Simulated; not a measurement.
# Dy4Ge4Y4, r2SCAN: a self-consistent calculation at fixed positions

Program: an electronic-structure code (development build), plane waves with its own PAW datasets. The cell is a known structure type with other elements put in, at an estimated volume. It was generated, and needn't be a real material.

## Input

Lengths are in Å, energies in eV and positions fractional. Keys for the starting density, mixing and convergence are left out.

```yaml
crystal:
  lattice:
    - [7.417141, 0.0, 0.0]
    - [0.0, 4.620079, 0.0]
    - [0.0, 0.0, 8.009621]
  atoms:
    - { symbol: Dy, position: [0.005, 0.25, 0.703] }
    - { symbol: Dy, position: [0.495, 0.75, 0.203] }
    - { symbol: Dy, position: [0.505, 0.25, 0.797] }
    - { symbol: Dy, position: [0.995, 0.75, 0.297] }
    - { symbol: Ge, position: [0.327, 0.25, 0.422] }
    - { symbol: Ge, position: [0.173, 0.75, 0.922] }
    - { symbol: Ge, position: [0.827, 0.25, 0.078] }
    - { symbol: Ge, position: [0.673, 0.75, 0.578] }
    - { symbol: "Y", position: [0.182, 0.25, 0.084] }
    - { symbol: "Y", position: [0.318, 0.75, 0.584] }
    - { symbol: "Y", position: [0.682, 0.25, 0.416] }
    - { symbol: "Y", position: [0.818, 0.75, 0.916] }
kpoints:
  mp_grid: { grid: [3, 4, 3], shift: [0.5, 0.5, 0.5] }
magnetization:
  spin_polarized: false
scf:
  occupations: { method: fermi_dirac }
hamiltonian:
  pseudopotentials: { kind: paw }
  xc: r2scan
basis:
  ecutwfc: 500
```

## Result

- Free energy: -75109.0807 eV per cell, -6259.0901 eV per atom (its zero depends on the PAW datasets)
- Energy extrapolated to zero smearing: -75108.3892 eV per cell
- Valence electrons: 180
- k-points at the start of the run: 18 (the crystal's symmetry wasn't imposed)
- Spin: not polarised

Electrons near each atom are the smooth valence density's integral over a sphere (radii in Å: Dy 1.40, Ge 1.40, Y 1.40). The spheres may overlap, only waves up to 11 Å⁻¹ are summed, and the values aren't ionic charges.

| Atom | Electrons |
|---|---|
| Dy 1 | 17.91 |
| Dy 2 | 17.91 |
| Dy 3 | 17.91 |
| Dy 4 | 17.91 |
| Ge 5 | 13.29 |
| Ge 6 | 13.29 |
| Ge 7 | 13.29 |
| Ge 8 | 13.29 |
| Y 9 | 9.24 |
| Y 10 | 9.24 |
| Y 11 | 9.24 |
| Y 12 | 9.24 |

Long-wave Fourier components of the smooth valence density, as its integral over the cell times exp(-iG·r), in electrons:

| h k l | d, Å | Re | Im |
|---|---|---|---|
| 1 0 1 | 5.442 | 12.8 | 0.00 |
| 1 0 -1 | 5.442 | 12.8 | 0.00 |
| 0 0 2 | 4.005 | -10.8 | 0.00 |
| 0 1 1 | 4.002 | 22.2 | 0.00 |
| 0 1 -1 | 4.002 | -22.2 | 0.00 |
| 2 0 0 | 3.709 | 15.8 | 0.00 |
| 1 0 2 | 3.524 | 10.7 | 0.00 |
| 1 0 -2 | 3.524 | -10.7 | 0.00 |
| 1 1 1 | 3.522 | 14.2 | 0.00 |
| 1 1 -1 | 3.522 | 14.2 | 0.00 |
| 1 -1 1 | 3.522 | -14.2 | 0.00 |
| 1 -1 -1 | 3.522 | -14.2 | 0.00 |
| 2 0 1 | 3.365 | 10.4 | 0.00 |
| 2 0 -1 | 3.365 | -10.4 | 0.00 |

This state isn't known to be the ground state.
